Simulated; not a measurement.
# Sr2N4C2, PBE: a self-consistent calculation at fixed positions

Program: an electronic-structure code (development build), plane waves with its own PAW datasets. The cell is strained, with displaced atoms. It was generated, and needn't be a real material.

## Input

Lengths are in Å, energies in eV and positions fractional. Keys for the starting density, mixing and convergence are left out.

```yaml
crystal:
  lattice:
    - [4.092895, 2.387472, -5.07859]
    - [-1.982161, 3.419624, -0.023002]
    - [2.008333, 1.121495, 5.01528]
  atoms:
    - { symbol: Sr, position: [0.488363, 0.001516, 0.001771] }
    - { symbol: Sr, position: [0.009151, 0.498797, 0.501396] }
    - { symbol: "N", position: [0.434327, 0.501538, 0.661337] }
    - { symbol: "N", position: [0.910747, 0.996195, 0.150236] }
    - { symbol: "N", position: [0.083476, 0.985243, 0.827242] }
    - { symbol: "N", position: [0.572768, 0.495645, 0.31744] }
    - { symbol: C, position: [0.997856, 0.005362, 0.004216] }
    - { symbol: C, position: [0.509085, 0.493255, 0.500482] }
kpoints:
  mp_grid: { grid: [3, 5, 4], shift: [0.5, 0.5, 0.5] }
magnetization:
  spin_polarized: false
scf:
  occupations: { method: fermi_dirac }
  lower_state_search: "off"
hamiltonian:
  pseudopotentials: { kind: paw }
  xc: pbe
basis:
  ecutwfc: 420
```

## Result

- Free energy: -9132.5914 eV per cell, -1141.5739 eV per atom (its zero depends on the PAW datasets)
- Energy extrapolated to zero smearing: -9132.5914 eV per cell
- Valence electrons: 48
- k-points at the start of the run: 30
- Spin: not polarised

Electrons near each atom are the smooth valence density's integral over a sphere (radii in Å: Sr 1.40, N 1.02, C 1.06). The spheres may overlap, only waves up to 11 Å⁻¹ are summed, and the values aren't ionic charges.

| Atom | Electrons |
|---|---|
| Sr 1 | 8.07 |
| Sr 2 | 8.03 |
| N 3 | 5.42 |
| N 4 | 5.42 |
| N 5 | 5.16 |
| N 6 | 5.31 |
| C 7 | 5.14 |
| C 8 | 5.35 |

Long-wave Fourier components of the smooth valence density, as the integral over the cell of the density times exp(-iG·r), in electrons:

| h k l | d, Å | Re | Im |
|---|---|---|---|
| 1 0 0 | 6.424 | -0.52 | -0.46 |
| 0 0 1 | 5.103 | 0.55 | 0.00 |
| 1 0 -1 | 5.035 | -7.63 | -0.45 |
| 0 1 0 | 3.952 | -0.04 | 0.10 |
| 1 0 1 | 3.413 | 7.20 | 0.72 |
| 1 1 0 | 3.369 | 7.95 | 0.27 |
| 1 -1 0 | 3.364 | 7.55 | -0.68 |
| 2 0 -1 | 3.353 | -1.07 | 1.57 |
| 2 0 0 | 3.212 | 22.8 | -0.12 |
| 0 1 -1 | 3.141 | 21.9 | -0.08 |
| 1 1 -1 | 3.127 | -0.19 | -0.49 |
| 0 1 1 | 3.109 | 21.0 | 0.57 |
| 1 -1 -1 | 3.092 | -0.42 | -0.34 |
| 1 0 -2 | 2.758 | 0.09 | -0.54 |

This state isn't known to be the ground state.
